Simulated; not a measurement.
# RhY2In8, PBE +U: a self-consistent calculation at fixed positions

Program: an electronic-structure code (development build), plane waves with its own PAW datasets. The cell is a slab in vacuum. It was generated, and needn't be a real material.

## Input

Lengths are in Å, energies in eV and positions fractional. Keys for the starting density, mixing and convergence are left out.

```yaml
crystal:
  lattice:
    - [4.524593, 0.0, 0.0]
    - [0.011599, 11.896379, 0.0]
    - [0.0, 0.0, 19.36866097]
  atoms:
    - { symbol: Rh, position: [0.016889, 0.995754, 0.44027654], spin: 1.0 }
    - { symbol: "Y", position: [0.001862, 0.306107, 0.44494812] }
    - { symbol: "Y", position: [0.985144, 0.696056, 0.44130177] }
    - { symbol: In, position: [0.987235, 0.490719, 0.55643277] }
    - { symbol: In, position: [0.514058, 0.503303, 0.44008857] }
    - { symbol: In, position: [0.987383, 0.12461, 0.55947529] }
    - { symbol: In, position: [0.510566, 0.122737, 0.43885326] }
    - { symbol: In, position: [0.995213, 0.888187, 0.56114674] }
    - { symbol: In, position: [0.494073, 0.878706, 0.43997923] }
    - { symbol: In, position: [0.49447, 0.304572, 0.55884197] }
    - { symbol: In, position: [0.490028, 0.695798, 0.55992986] }
kpoints:
  mp_grid: { grid: [4, 2, 1], shift: [0.0, 0.5, 0.0] }
magnetization:
  spin_polarized: true
scf:
  occupations: { method: fermi_dirac }
  lower_state_search: "off"
hamiltonian:
  pseudopotentials: { kind: paw }
  xc: pbe
  hubbard:
    projectors: all-electron-ortho-atomic
    sites: [{ species: Rh, l: d, u_eff: 2.13 }]
efield:
  axis: 3
  dipole_correction: true
basis:
  ecutwfc: 420
```

## Result

- Free energy: -58880.2675 eV per cell, -5352.7516 eV per atom (its zero depends on the PAW datasets)
- Energy extrapolated to zero smearing: -58880.1223 eV per cell
- Valence electrons: 143
- k-points at the start of the run: 4
- Spin: collinear, with every site's spin moment under 0.01 μB

Electrons near each atom are the smooth valence density's integral over a sphere (radii in Å: Rh 1.40, Y 1.40, In 1.40). The spheres may overlap, only waves up to 11 Å⁻¹ are summed, and the values aren't ionic charges.

| Atom | Electrons |
|---|---|
| Rh 1 | 16.35 |
| Y 2 | 8.87 |
| Y 3 | 8.82 |
| In 4 | 11.42 |
| In 5 | 11.48 |
| In 6 | 11.47 |
| In 7 | 11.55 |
| In 8 | 11.45 |
| In 9 | 11.60 |
| In 10 | 11.43 |
| In 11 | 11.39 |

Eigenvalues of the Hubbard occupation matrices (spin up; spin down):

- Rh 1 4d: 0.82 0.86 0.87 0.89 0.90; 0.82 0.86 0.87 0.89 0.90

Long-wave Fourier components of the smooth valence density, as its integral over the cell times exp(-iG·r), in electrons:

| h k l | d, Å | Re | Im |
|---|---|---|---|
| 0 0 1 | 19.369 | -131 | -4.62 |
| 0 1 0 | 11.896 | 12.6 | -0.79 |
| 0 1 1 | 10.137 | -10.6 | -5.40 |
| 0 1 -1 | 10.137 | -12.1 | 7.09 |
| 0 0 2 | 9.684 | 98.6 | 8.12 |
| 0 1 2 | 7.510 | 6.80 | 10.3 |
| 0 1 -2 | 7.510 | 9.46 | -12.3 |
| 0 0 3 | 6.456 | -54.6 | -9.85 |
| 0 2 0 | 5.948 | 9.49 | 1.71 |
| 0 2 1 | 5.686 | -9.13 | -8.66 |
| 0 2 -1 | 5.686 | -8.22 | 5.41 |
| 0 1 3 | 5.674 | -1.94 | -13.2 |
| 0 1 -3 | 5.674 | -5.30 | 15.4 |
| 0 2 2 | 5.069 | 7.20 | 14.0 |

This state isn't known to be the ground state.
